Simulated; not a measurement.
# SnCoMn2, a composed functional: a self-consistent calculation at fixed positions

Program: an electronic-structure code (development build), plane waves with its own PAW datasets. The cell is a known structure type with other elements put in, at an estimated volume. It was generated, and needn't be a real material.

## Input

Lengths are in Å, energies in eV and positions fractional. Keys for the starting density, mixing and convergence are left out.

```yaml
crystal:
  lattice:
    - [0.0, 3.103856, 3.103856]
    - [3.103856, 0.0, 3.103856]
    - [3.103856, 3.103856, 0.0]
  atoms:
    - { symbol: Sn, position: [0.5, 0.5, 0.5] }
    - { symbol: Co, position: [0.0, 0.0, 0.0], spin: 3.0 }
    - { symbol: Mn, position: [0.25, 0.25, 0.25], spin: 4.5 }
    - { symbol: Mn, position: [0.75, 0.75, 0.75], spin: 4.5 }
kpoints:
  mp_grid: { grid: [5, 5, 5], shift: [0, 0, 0] }
magnetization:
  spin_polarized: true
scf:
  occupations: { method: gaussian, width: 0.016 }
hamiltonian:
  pseudopotentials: { kind: paw }
  xc: { preset: r2scan0, exx: 0.134 }
basis:
  ecutwfc: 500
```

## Result

- Free energy: -18975.5231 eV per cell, -4743.8808 eV per atom (its zero depends on the PAW datasets)
- Energy extrapolated to zero smearing: -18975.5230 eV per cell
- Valence electrons: 61
- k-points at the start of the run: 10
- Spin: collinear
- Total spin moment of the cell: about 9.6 μB

Electrons near each atom are the smooth valence density's integral over a sphere (radii in Å: Sn 1.40, Co 1.39, Mn 1.40). The spheres may overlap, only waves up to 11 Å⁻¹ are summed, and the values aren't ionic charges. The spin moments are the program's own, from other spheres that don't overlap.

| Atom | Electrons | Spin moment, μB |
|---|---|---|
| Sn 1 | 12.59 | -0.08 |
| Co 2 | 16.53 | 2.00 |
| Mn 3 | 14.35 | 3.89 |
| Mn 4 | 14.35 | 3.89 |

Long-wave Fourier components of the smooth valence density, as the integral over the cell of the density times exp(-iG·r), in electrons:

| h k l | d, Å | Re | Im |
|---|---|---|---|
| 0 0 1 | 3.584 | 4.28 | 0.00 |
| 0 1 0 | 3.584 | 4.28 | 0.00 |
| 1 0 0 | 3.584 | 4.28 | 0.00 |
| 1 1 1 | 3.584 | 4.28 | 0.00 |
| 0 1 1 | 3.104 | 0.03 | 0.00 |
| 1 0 1 | 3.104 | 0.03 | 0.00 |
| 1 1 0 | 3.104 | 0.03 | 0.00 |
| 1 2 1 | 2.195 | 32.6 | 0.00 |
| 2 1 1 | 2.195 | 32.6 | 0.00 |
| 0 1 -1 | 2.195 | 32.6 | 0.00 |
| 1 0 -1 | 2.195 | 32.6 | 0.00 |
| 1 1 2 | 2.195 | 32.6 | 0.00 |
| 1 -1 0 | 2.195 | 32.6 | 0.00 |
| 1 1 -1 | 1.872 | 4.25 | 0.00 |

This state isn't known to be the ground state.
